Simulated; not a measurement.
# Cu2Sc2O4, PBEsol: a self-consistent calculation at fixed positions

Program: an electronic-structure code (development build), plane waves with its own PAW datasets. The cell matches entry 4000162 of the Crystallography Open Database, at 0.982 times its volume per atom.

## Input

Lengths are in Å, energies in eV and positions fractional. Keys for the starting density, mixing and convergence are left out.

```yaml
crystal:
  lattice:
    - [3.19854808, 0.0, 0.0]
    - [-1.59927404, 2.77002095, 0.0]
    - [0.0, 0.0, 11.33535542]
  atoms:
    - { symbol: Cu, position: [0.3333, 0.6667, 0.25] }
    - { symbol: Cu, position: [0.6666, 0.3333, 0.75] }
    - { symbol: Sc, position: [0.0, 0.0, 0.0] }
    - { symbol: Sc, position: [0.0, 0.0, 0.5] }
    - { symbol: O, position: [0.3333, 0.6667, 0.08953] }
    - { symbol: O, position: [0.6666, 0.3333, 0.58953] }
    - { symbol: O, position: [0.3333, 0.6667, 0.41047] }
    - { symbol: O, position: [0.6667, 0.3334, 0.91047] }
kpoints:
  mp_grid: { grid: [6, 6, 2], shift: [0.0, 0.0, 0.5] }
magnetization:
  spin_polarized: false
scf:
  occupations: { method: fermi_dirac, width: 0.0918 }
  lower_state_search: "off"
hamiltonian:
  pseudopotentials: { kind: paw }
  xc: pbesol
basis:
  ecutwfc: 420
```

## Result

- Free energy: -19652.7308 eV per cell, -2456.5913 eV per atom (its zero depends on the PAW datasets)
- Energy extrapolated to zero smearing: -19652.7308 eV per cell
- Valence electrons: 84
- k-points at the start of the run: 36
- Spin: not polarised

Electrons near each atom are the smooth valence density's integral over a sphere (radii in Å: Cu 1.40, Sc 1.40, O 0.95). The spheres may overlap, only waves up to 11 Å⁻¹ are summed, and the values aren't ionic charges.

| Atom | Electrons |
|---|---|
| Cu 1 | 19.07 |
| Cu 2 | 19.07 |
| Sc 3 | 10.06 |
| Sc 4 | 10.06 |
| O 5 | 5.77 |
| O 6 | 5.77 |
| O 7 | 5.77 |
| O 8 | 5.77 |

Long-wave Fourier components of the smooth valence density, as its integral over the cell times exp(-iG·r), in electrons:

| h k l | d, Å | Re | Im |
|---|---|---|---|
| 0 0 2 | 5.668 | -7.14 | 0.00 |
| 0 0 4 | 2.834 | 29.6 | 0.00 |
| 1 0 0 | 2.770 | -10.8 | -0.01 |
| 1 -1 0 | 2.770 | -10.8 | -0.01 |
| 0 1 0 | 2.770 | -10.8 | 0.00 |
| 1 0 1 | 2.691 | -31.5 | -0.01 |
| 1 0 -1 | 2.691 | 31.5 | 0.01 |
| 1 -1 1 | 2.691 | 31.5 | 0.01 |
| 1 -1 -1 | 2.691 | -31.5 | -0.01 |
| 0 1 1 | 2.691 | 31.5 | 0.00 |
| 0 1 -1 | 2.691 | -31.5 | 0.00 |
| 1 0 2 | 2.489 | 20.4 | 0.01 |
| 1 0 -2 | 2.489 | 20.4 | 0.00 |
| 1 -1 2 | 2.489 | 20.4 | 0.00 |

This state isn't known to be the ground state.
